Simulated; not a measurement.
# Hf2Te2Ge2, r2SCAN: a self-consistent calculation at fixed positions

Program: an electronic-structure code (development build), plane waves with its own PAW datasets. The cell matches entry 1538440 of the Crystallography Open Database, at 0.996 times its volume per atom.

## Input

Lengths are in Å, energies in eV and positions fractional. Keys for the starting density, mixing and convergence are left out.

```yaml
crystal:
  lattice:
    - [3.865018, 0.0, 0.0]
    - [0.0, 3.865018, 0.0]
    - [0.0, 0.0, 8.489058]
  atoms:
    - { symbol: Hf, position: [0.0, 0.5, 0.241] }
    - { symbol: Hf, position: [0.5, 0.0, 0.759] }
    - { symbol: Te, position: [0.0, 0.5, 0.62] }
    - { symbol: Te, position: [0.5, 0.0, 0.38] }
    - { symbol: Ge, position: [0.0, 0.0, 0.0] }
    - { symbol: Ge, position: [0.5, 0.5, 0.0] }
kpoints:
  mp_grid: { grid: [5, 5, 2], shift: [0.0, 0.0, 0.0] }
magnetization:
  spin_polarized: false
scf:
  occupations: { method: cold, width: 0.0224 }
  lower_state_search: "off"
hamiltonian:
  pseudopotentials: { kind: paw }
  xc: r2scan
basis:
  ecutwfc: 500
```

## Result

- Free energy: -54065.8434 eV per cell, -9010.9739 eV per atom (its zero depends on the PAW datasets)
- Energy extrapolated to zero smearing: -54065.8436 eV per cell
- Valence electrons: 112
- k-points at the start of the run: 12
- Spin: not polarised

Electrons near each atom are the smooth valence density's integral over a sphere (radii in Å: Hf 1.40, Te 1.40, Ge 1.40). The spheres may overlap, only waves up to 11 Å⁻¹ are summed, and the values aren't ionic charges.

| Atom | Electrons |
|---|---|
| Hf 1 | 23.92 |
| Hf 2 | 23.92 |
| Te 3 | 14.32 |
| Te 4 | 14.32 |
| Ge 5 | 13.16 |
| Ge 6 | 13.16 |

Long-wave Fourier components of the smooth valence density, as its integral over the cell times exp(-iG·r), in electrons:

| h k l | d, Å | Re | Im |
|---|---|---|---|
| 0 0 1 | 8.489 | 7.71 | 0.00 |
| 0 0 2 | 4.245 | -17.0 | 0.00 |
| 0 1 1 | 3.518 | 0.00 | 23.5 |
| 0 1 -1 | 3.518 | 0.00 | -23.5 |
| 1 0 1 | 3.518 | 0.00 | -23.5 |
| 1 0 -1 | 3.518 | 0.00 | 23.5 |
| 0 1 2 | 2.858 | 0.00 | 21.9 |
| 0 1 -2 | 2.858 | 0.00 | -21.9 |
| 1 0 2 | 2.858 | 0.00 | -21.9 |
| 1 0 -2 | 2.858 | 0.00 | 21.9 |
| 0 0 3 | 2.830 | 24.3 | 0.00 |
| 1 1 0 | 2.733 | -31.4 | 0.00 |
| 1 -1 0 | 2.733 | -31.4 | 0.00 |
| 1 1 1 | 2.602 | 28.0 | 0.00 |

This state isn't known to be the ground state.
